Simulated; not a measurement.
# Hf4Zn8, r2SCAN: a self-consistent calculation at fixed positions

Program: an electronic-structure code (development build), plane waves with its own PAW datasets. The cell is strained, with displaced atoms. It was generated, and needn't be a real material.

## Input

Lengths are in Å, energies in eV and positions fractional. Keys for the starting density, mixing and convergence are left out.

```yaml
crystal:
  lattice:
    - [-3.502939, -0.03815, 3.551269]
    - [3.51843, 0.068046, 3.56676]
    - [0.106196, 7.353986, 0.029897]
  atoms:
    - { symbol: Hf, position: [0.022365, 0.014194, 0.993153] }
    - { symbol: Hf, position: [0.540761, 0.519988, 0.480738] }
    - { symbol: Hf, position: [0.018711, 0.512086, 0.259623] }
    - { symbol: Hf, position: [0.45726, 0.959023, 0.749978] }
    - { symbol: Zn, position: [0.995247, 0.230243, 0.618603] }
    - { symbol: Zn, position: [0.520065, 0.689158, 0.122835] }
    - { symbol: Zn, position: [0.254523, 0.49495, 0.886692] }
    - { symbol: Zn, position: [0.779321, 0.975779, 0.377767] }
    - { symbol: Zn, position: [0.264048, 0.00472, 0.383864] }
    - { symbol: Zn, position: [0.758272, 0.458587, 0.881248] }
    - { symbol: Zn, position: [0.982813, 0.75299, 0.612864] }
    - { symbol: Zn, position: [0.503398, 0.235998, 0.130374] }
kpoints:
  mp_grid: { grid: [4, 4, 3], shift: [0.0, 0.0, 0.0] }
magnetization:
  spin_polarized: false
scf:
  occupations: { method: tetrahedron }
  lower_state_search: "off"
hamiltonian:
  pseudopotentials: { kind: paw }
  xc: r2scan
basis:
  ecutwfc: 500
```

## Result

- Free energy: -89538.5991 eV per cell, -7461.5499 eV per atom (its zero depends on the PAW datasets)
- Valence electrons: 200
- k-points at the start of the run: 26
- Spin: not polarised

Electrons near each atom are the smooth valence density's integral over a sphere (radii in Å: Hf 1.40, Zn 1.40). The spheres may overlap, only waves up to 11 Å⁻¹ are summed, and the values aren't ionic charges.

| Atom | Electrons |
|---|---|
| Hf 1 | 24.03 |
| Hf 2 | 24.08 |
| Hf 3 | 24.04 |
| Hf 4 | 24.05 |
| Zn 5 | 11.75 |
| Zn 6 | 11.79 |
| Zn 7 | 11.77 |
| Zn 8 | 11.86 |
| Zn 9 | 11.76 |
| Zn 10 | 11.72 |
| Zn 11 | 11.84 |
| Zn 12 | 11.77 |

Long-wave Fourier components of the smooth valence density, as its integral over the cell times exp(-iG·r), in electrons:

| h k l | d, Å | Re | Im |
|---|---|---|---|
| 0 0 1 | 7.351 | -2.06 | -3.28 |
| 0 1 0 | 5.008 | -1.86 | 5.75 |
| 1 0 0 | 4.987 | 2.42 | -3.14 |
| 0 1 1 | 4.192 | 9.34 | 12.8 |
| 1 0 -1 | 4.157 | 6.35 | 2.78 |
| 1 0 1 | 4.098 | 14.1 | -18.4 |
| 0 1 -1 | 4.088 | 11.4 | -28.5 |
| 0 0 2 | 3.676 | 4.76 | 8.76 |
| 1 1 0 | 3.559 | 4.46 | -17.0 |
| 1 -1 0 | 3.510 | 5.58 | -4.03 |
| 1 1 1 | 3.214 | 17.8 | 4.38 |
| 1 -1 -1 | 3.204 | -0.29 | 7.84 |
| 1 1 -1 | 3.193 | -8.28 | 0.73 |
| 1 -1 1 | 3.131 | -1.72 | -3.37 |

This state isn't known to be the ground state.
